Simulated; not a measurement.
# Cu4Te6Hf2, PBE: a self-consistent calculation at fixed positions

Program: an electronic-structure code (development build), plane waves with its own PAW datasets. The cell is strained, with displaced atoms. It was generated, and needn't be a real material.

## Input

Lengths are in Å, energies in eV and positions fractional. Keys for the starting density, mixing and convergence are left out.

```yaml
crystal:
  lattice:
    - [0.042928, 4.041039, -0.033001]
    - [10.213801, -1.913634, 0.245159]
    - [0.749808, 0.067807, -6.884505]
  atoms:
    - { symbol: Cu, position: [0.899695, 0.890209, 0.137959] }
    - { symbol: Cu, position: [0.037993, 0.112612, 0.859949] }
    - { symbol: Te, position: [0.412632, 0.852205, 0.38392] }
    - { symbol: Te, position: [0.602363, 0.154881, 0.634708] }
    - { symbol: Te, position: [0.240657, 0.49395, 0.810498] }
    - { symbol: Te, position: [0.749237, 0.501338, 0.238237] }
    - { symbol: Cu, position: [0.28296, 0.566966, 0.436112] }
    - { symbol: Cu, position: [0.727763, 0.42249, 0.546682] }
    - { symbol: Te, position: [0.90427, 0.827802, 0.835216] }
    - { symbol: Te, position: [0.082728, 0.170272, 0.151416] }
    - { symbol: Hf, position: [0.328552, 0.714474, 0.050392] }
    - { symbol: Hf, position: [0.609338, 0.291558, 0.940205] }
kpoints:
  mp_grid: { grid: [5, 2, 3], shift: [0.5, 0.0, 0.5] }
magnetization:
  spin_polarized: false
scf:
  occupations: { method: fermi_dirac }
  lower_state_search: "off"
hamiltonian:
  pseudopotentials: { kind: paw }
  xc: pbe
basis:
  ecutwfc: 420
```

## Result

- Free energy: -99825.8655 eV per cell, -8318.8221 eV per atom (its zero depends on the PAW datasets)
- Energy extrapolated to zero smearing: -99825.8582 eV per cell
- Valence electrons: 224
- k-points at the start of the run: 16
- Spin: not polarised

Electrons near each atom are the smooth valence density's integral over a sphere (radii in Å: Cu 1.40, Te 1.40, Hf 1.40). The spheres may overlap, only waves up to 11 Å⁻¹ are summed, and the values aren't ionic charges.

| Atom | Electrons |
|---|---|
| Cu 1 | 18.88 |
| Cu 2 | 19.06 |
| Te 3 | 14.16 |
| Te 4 | 14.28 |
| Te 5 | 14.24 |
| Te 6 | 14.40 |
| Cu 7 | 18.63 |
| Cu 8 | 18.79 |
| Te 9 | 14.41 |
| Te 10 | 14.50 |
| Hf 11 | 24.00 |
| Hf 12 | 24.09 |

Long-wave Fourier components of the smooth valence density, as its integral over the cell times exp(-iG·r), in electrons:

| h k l | d, Å | Re | Im |
|---|---|---|---|
| 0 1 0 | 10.198 | -15.1 | -1.89 |
| 0 0 1 | 6.899 | 35.7 | 0.46 |
| 0 1 1 | 5.956 | 60.3 | 2.73 |
| 0 1 -1 | 5.500 | -7.17 | -2.32 |
| 0 2 0 | 5.099 | -9.04 | 3.74 |
| 0 2 1 | 4.280 | -38.7 | -7.37 |
| 1 0 0 | 3.978 | -1.01 | 2.62 |
| 1 -1 0 | 3.948 | -3.62 | 3.00 |
| 0 2 -1 | 3.942 | -52.8 | 2.95 |
| 1 1 0 | 3.503 | 61.8 | 8.37 |
| 1 0 1 | 3.497 | 15.2 | -4.68 |
| 0 0 2 | 3.449 | 20.6 | 9.29 |
| 1 -2 0 | 3.444 | 65.1 | 9.70 |
| 1 -1 1 | 3.427 | 37.4 | 2.43 |

This state isn't known to be the ground state.
